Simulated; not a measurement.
# Sn2Mg4, a composed functional: a self-consistent calculation at fixed positions

Program: an electronic-structure code (development build), plane waves with its own PAW datasets. The cell is strained, with displaced atoms. It was generated, and needn't be a real material.

## Input

Lengths are in Å, energies in eV and positions fractional. Keys for the starting density, mixing and convergence are left out.

```yaml
crystal:
  lattice:
    - [-0.001693, 3.421894, 3.412737]
    - [3.417235, -0.001874, 3.412918]
    - [3.420945, 3.425784, -0.005583]
  atoms:
    - { symbol: Sn, position: [0.013601, 0.951834, 0.050698] }
    - { symbol: Sn, position: [0.226011, 0.205257, 0.278181] }
    - { symbol: Mg, position: [0.643452, 0.627368, 0.58505] }
    - { symbol: Mg, position: [0.129097, 0.598331, 0.610492] }
    - { symbol: Mg, position: [0.617646, 0.636488, 0.135726] }
    - { symbol: Mg, position: [0.623588, 0.11038, 0.623916] }
kpoints:
  mp_grid: { grid: [3, 3, 3], shift: [0, 0, 0] }
magnetization:
  spin_polarized: false
scf:
  occupations: { method: fermi_dirac, width: 0.021 }
hamiltonian:
  pseudopotentials: { kind: paw }
  xc:
    exchange: pbe
    correlation: pbe
    exx: [{ coeff: 0.31, omega: 0.641 }, { coeff: 0.041 }]
basis:
  ecutwfc: 420
```

## Result

The hybrid ran on the mesh above. Its free energy and density were then corrected to a 5×5×5 mesh, by adding the change that a PBE run showed between the two meshes.

- Free energy: -19743.5491 eV per cell, -3290.5915 eV per atom (its zero depends on the PAW datasets)
- Valence electrons: 68
- k-points at the start of the run: 14
- Spin: not polarised

Electrons near each atom are the smooth valence density's integral over a sphere (radii in Å: Sn 1.40, Mg 1.40). The spheres may overlap, only waves up to 11 Å⁻¹ are summed, and the values aren't ionic charges.

| Atom | Electrons |
|---|---|
| Sn 1 | 12.83 |
| Sn 2 | 12.82 |
| Mg 3 | 9.96 |
| Mg 4 | 9.96 |
| Mg 5 | 9.96 |
| Mg 6 | 9.91 |

Long-wave Fourier components of the smooth valence density, as its integral over the cell times exp(-iG·r), in electrons:

| h k l | d, Å | Re | Im |
|---|---|---|---|
| 0 0 1 | 3.954 | -5.80 | -4.19 |
| 0 1 0 | 3.949 | 1.11 | 4.74 |
| 1 0 0 | 3.948 | 0.35 | 0.77 |
| 1 1 1 | 3.946 | -3.05 | -3.23 |
| 1 0 1 | 3.425 | 0.07 | -3.29 |
| 0 1 1 | 3.420 | 4.08 | -0.73 |
| 1 1 0 | 3.416 | -2.39 | -1.89 |
| 1 1 2 | 2.421 | 12.9 | -0.70 |
| 0 1 -1 | 2.421 | 11.2 | 5.08 |
| 1 -1 0 | 2.419 | 12.8 | -1.51 |
| 1 0 -1 | 2.419 | 12.4 | 1.39 |
| 2 1 1 | 2.416 | 12.7 | 0.49 |
| 1 2 1 | 2.415 | 11.8 | 4.22 |
| 1 0 2 | 2.066 | 12.4 | 10.3 |

This state isn't known to be the ground state.
